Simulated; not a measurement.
# Sr2NBr, a composed functional: a self-consistent calculation at fixed positions

Program: an electronic-structure code (development build), plane waves with its own PAW datasets. The cell is a slab in vacuum. It was generated, and needn't be a real material.

## Input

Lengths are in Å, energies in eV and positions fractional. Keys for the starting density, mixing and convergence are left out.

```yaml
crystal:
  lattice:
    - [3.858399, 0.0, 0.0]
    - [1.861223, -7.308123, 0.0]
    - [0.0, 0.0, 19.55044496]
  atoms:
    - { symbol: Sr, position: [0.398659, 0.329374, 0.4737091] }
    - { symbol: Sr, position: [0.187058, 0.724868, 0.56522729] }
    - { symbol: "N", position: [0.783659, 0.541385, 0.52030216] }
    - { symbol: Br, position: [0.051709, 0.004995, 0.43477271] }
kpoints:
  mp_grid: { grid: [5, 3, 1], shift: [0.5, 0.0, 0.0] }
magnetization:
  spin_polarized: false
scf:
  occupations: { method: fermi_dirac }
  lower_state_search: "off"
hamiltonian:
  pseudopotentials: { kind: paw }
  xc: { exchange: slater, correlation: pbe }
efield:
  axis: 3
  dipole_correction: true
basis:
  ecutwfc: 420
```

## Result

- Free energy: -9825.7407 eV per cell, -2456.4352 eV per atom (its zero depends on the PAW datasets)
- Energy extrapolated to zero smearing: -9825.7308 eV per cell
- Valence electrons: 32
- k-points at the start of the run: 8
- Spin: not polarised

Electrons near each atom are the smooth valence density's integral over a sphere (radii in Å: Sr 1.40, N 1.02, Br 1.40). The spheres may overlap, only waves up to 11 Å⁻¹ are summed, and the values aren't ionic charges.

| Atom | Electrons |
|---|---|
| Sr 1 | 8.03 |
| Sr 2 | 8.10 |
| N 3 | 4.51 |
| Br 4 | 6.02 |

Long-wave Fourier components of the smooth valence density, as its integral over the cell times exp(-iG·r), in electrons:

| h k l | d, Å | Re | Im |
|---|---|---|---|
| 0 0 1 | 19.550 | -29.9 | 0.12 |
| 0 0 2 | 9.775 | 24.2 | -0.15 |
| 0 1 0 | 7.308 | -4.04 | 2.03 |
| 0 1 1 | 6.846 | -0.15 | -4.52 |
| 0 1 -1 | 6.846 | 8.81 | 1.59 |
| 0 0 3 | 6.517 | -16.6 | 0.09 |
| 0 1 2 | 5.853 | 2.98 | 5.23 |
| 0 1 -2 | 5.853 | -13.1 | -5.30 |
| 0 0 4 | 4.888 | 8.96 | 0.06 |
| 0 1 3 | 4.864 | -4.19 | -4.17 |
| 0 1 -3 | 4.864 | 15.8 | 8.11 |
| 0 1 4 | 4.063 | 4.06 | 1.94 |
| 0 1 -4 | 4.063 | -16.5 | -9.44 |
| 0 0 5 | 3.910 | -2.84 | -0.34 |

This state isn't known to be the ground state.
